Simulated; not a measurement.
# SnAs, a composed functional: a self-consistent calculation at fixed positions

Program: an electronic-structure code (development build), plane waves with its own PAW datasets. The cell is a known structure type with other elements put in, at an estimated volume. It was generated, and needn't be a real material.

## Input

Lengths are in Å, energies in eV and positions fractional. Keys for the starting density, mixing and convergence are left out.

```yaml
crystal:
  lattice:
    - [0.0, 3.013248, 3.013248]
    - [3.013248, 0.0, 3.013248]
    - [3.013248, 3.013248, 0.0]
  atoms:
    - { symbol: Sn, position: [0.0, 0.0, 0.0] }
    - { symbol: As, position: [0.25, 0.25, 0.25] }
kpoints:
  mp_grid: { grid: [5, 5, 5], shift: [0.0, 0.0, 0.0] }
magnetization:
  spin_polarized: false
scf:
  occupations: { method: fermi_dirac, width: 0.1323 }
  lower_state_search: "off"
hamiltonian:
  pseudopotentials: { kind: paw }
  xc: { exchange: r2scan, correlation: pbesol }
basis:
  ecutwfc: 500
```

## Result

- Free energy: -10917.4865 eV per cell, -5458.7432 eV per atom (its zero depends on the PAW datasets)
- Energy extrapolated to zero smearing: -10917.4289 eV per cell
- Valence electrons: 29
- k-points at the start of the run: 10
- Spin: not polarised

Electrons near each atom are the smooth valence density's integral over a sphere (radii in Å: Sn 1.40, As 1.40). The spheres may overlap, only waves up to 11 Å⁻¹ are summed, and the values aren't ionic charges.

| Atom | Electrons |
|---|---|
| Sn 1 | 12.32 |
| As 2 | 14.24 |

Long-wave Fourier components of the smooth valence density, as the integral over the cell of the density times exp(-iG·r), in electrons:

| h k l | d, Å | Re | Im |
|---|---|---|---|
| 0 1 0 | 3.479 | 9.11 | -11.0 |
| 1 0 0 | 3.479 | 9.11 | -11.0 |
| 0 0 1 | 3.479 | 9.11 | -11.0 |
| 1 1 1 | 3.479 | 9.11 | 11.0 |
| 0 1 1 | 3.013 | -1.94 | 0.00 |
| 1 0 1 | 3.013 | -1.94 | 0.00 |
| 1 1 0 | 3.013 | -1.94 | 0.00 |
| 0 1 -1 | 2.131 | 13.3 | 0.00 |
| 1 0 -1 | 2.131 | 13.3 | 0.00 |
| 1 1 2 | 2.131 | 13.3 | 0.00 |
| 1 2 1 | 2.131 | 13.3 | 0.00 |
| 1 -1 0 | 2.131 | 13.3 | 0.00 |
| 2 1 1 | 2.131 | 13.3 | 0.00 |
| 0 1 2 | 1.817 | 4.53 | 6.38 |

This state isn't known to be the ground state.
